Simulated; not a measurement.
# Pr2Hg2, PBE: a self-consistent calculation at fixed positions

Program: an electronic-structure code (development build), plane waves with its own PAW datasets. The cell matches entry 1523854 of the Crystallography Open Database, at 0.964 times its volume per atom.

## Input

Lengths are in Å, energies in eV and positions fractional. Keys for the starting density, mixing and convergence are left out.

```yaml
crystal:
  lattice:
    - [3.75334674, 0.0, 0.0]
    - [0.0, 7.50669347, 0.0]
    - [0.0, 0.0, 3.75334674]
  atoms:
    - { symbol: Pr, position: [0.5, 0.25, 0.5], spin: 2.0 }
    - { symbol: Pr, position: [0.5, 0.75, 0.5], spin: 2.0 }
    - { symbol: Hg, position: [0.0, 0.0, 0.0], spin: 0.0 }
    - { symbol: Hg, position: [0.0, 0.5, 0.0], spin: 0.0 }
kpoints:
  mp_grid: { grid: [5, 3, 5], shift: [0.5, 0.0, 0.5] }
magnetization:
  spin_polarized: true
scf:
  occupations: { method: gaussian, width: 0.0785 }
hamiltonian:
  pseudopotentials: { kind: paw }
  xc: pbe
basis:
  ecutwfc: 420
```

## Result

- Free energy: -41497.6783 eV per cell, -10374.4196 eV per atom (its zero depends on the PAW datasets)
- Energy extrapolated to zero smearing: -41497.6518 eV per cell
- Valence electrons: 66
- k-points at the start of the run: 38 (the crystal's symmetry wasn't imposed)
- Spin: collinear
- Total spin moment of the cell: about 5.3 μB

Electrons near each atom are the smooth valence density's integral over a sphere (radii in Å: Pr 1.40, Hg 1.40). The spheres may overlap, only waves up to 11 Å⁻¹ are summed, and the values aren't ionic charges. The spin moments are the program's own, from other spheres that don't overlap.

| Atom | Electrons | Spin moment, μB |
|---|---|---|
| Pr 1 | 10.48 | 2.37 |
| Pr 2 | 10.48 | 2.37 |
| Hg 3 | 18.71 | 0.04 |
| Hg 4 | 18.71 | 0.04 |

Long-wave Fourier components of the smooth valence density, as its integral over the cell times exp(-iG·r), in electrons:

| h k l | d, Å | Re | Im |
|---|---|---|---|
| 0 0 1 | 3.753 | 14.6 | 0.00 |
| 1 0 0 | 3.753 | 14.6 | 0.00 |
| 0 2 0 | 3.753 | 14.6 | 0.00 |
| 1 0 1 | 2.654 | 31.6 | 0.00 |
| 1 0 -1 | 2.654 | 31.6 | 0.00 |
| 0 2 1 | 2.654 | 31.5 | 0.00 |
| 0 2 -1 | 2.654 | 31.6 | 0.00 |
| 1 2 0 | 2.654 | 31.6 | 0.00 |
| 1 -2 0 | 2.654 | 31.6 | 0.00 |
| 1 2 1 | 2.167 | 11.0 | 0.00 |
| 1 2 -1 | 2.167 | 11.0 | 0.00 |
| 1 -2 1 | 2.167 | 11.0 | 0.00 |
| 1 -2 -1 | 2.167 | 11.0 | 0.00 |
| 0 0 2 | 1.877 | 17.9 | 0.00 |

This state isn't known to be the ground state. An open f shell has many self-consistent states, and a run often ends in a higher one.
